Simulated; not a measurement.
# SmN, r2SCAN: a self-consistent calculation at fixed positions

Program: an electronic-structure code (development build), plane waves with its own PAW datasets. The cell is a known structure type with other elements put in, then strained and with its atoms displaced. It was generated, and needn't be a real material.

## Input

Lengths are in Å, energies in eV and positions fractional. Keys for the starting density, mixing and convergence are left out.

```yaml
crystal:
  lattice:
    - [-0.001818, 2.416407, 2.478526]
    - [2.390618, 0.094552, 2.382156]
    - [2.488774, 2.418192, -0.003604]
  atoms:
    - { symbol: Sm, position: [0.034429, 0.000356, 0.990521] }
    - { symbol: "N", position: [0.529025, 0.492394, 0.477695] }
kpoints:
  mp_grid: { grid: [6, 7, 6], shift: [0.5, 0.0, 0.5] }
magnetization:
  spin_polarized: true
scf:
  occupations: { method: cold, width: 0.1651 }
hamiltonian:
  pseudopotentials: { kind: paw }
  xc: r2scan
basis:
  ecutwfc: 500
```

## Result

- Free energy: -8645.5104 eV per cell, -4322.7552 eV per atom (its zero depends on the PAW datasets)
- Energy extrapolated to zero smearing: -8645.5103 eV per cell
- Valence electrons: 21
- k-points at the start of the run: 126
- Spin: collinear
- Total spin moment of the cell: about 5.0 μB

Electrons near each atom are the smooth valence density's integral over a sphere (radii in Å: Sm 1.40, N 1.02). The spheres may overlap, only waves up to 11 Å⁻¹ are summed, and the values aren't ionic charges. The spin moments are the program's own, from other spheres that don't overlap.

| Atom | Electrons | Spin moment, μB |
|---|---|---|
| Sm 1 | 13.95 | 4.92 |
| N 2 | 4.95 | -0.21 |

Long-wave Fourier components of the smooth valence density, as the integral over the cell of the density times exp(-iG·r), in electrons:

| h k l | d, Å | Re | Im |
|---|---|---|---|
| 0 0 1 | 2.824 | 4.80 | 0.01 |
| 1 1 1 | 2.822 | 4.68 | -1.32 |
| 1 0 0 | 2.822 | 4.65 | -1.14 |
| 0 1 0 | 2.676 | 4.51 | -0.17 |
| 0 1 1 | 2.438 | 9.70 | 0.94 |
| 1 1 0 | 2.429 | 9.52 | -1.86 |
| 1 0 1 | 2.367 | 9.28 | -1.13 |
| 1 0 -1 | 1.758 | 5.19 | -1.55 |
| 1 1 2 | 1.734 | 5.21 | -0.15 |
| 2 1 1 | 1.730 | 4.97 | -1.64 |
| 1 2 1 | 1.685 | 4.84 | -0.48 |
| 1 -1 0 | 1.664 | 4.61 | -1.02 |
| 0 1 -1 | 1.663 | 4.71 | -0.34 |
| 0 1 2 | 1.494 | 1.61 | -0.03 |

This state isn't known to be the ground state. An open f shell has many self-consistent states, and a run often ends in a higher one.
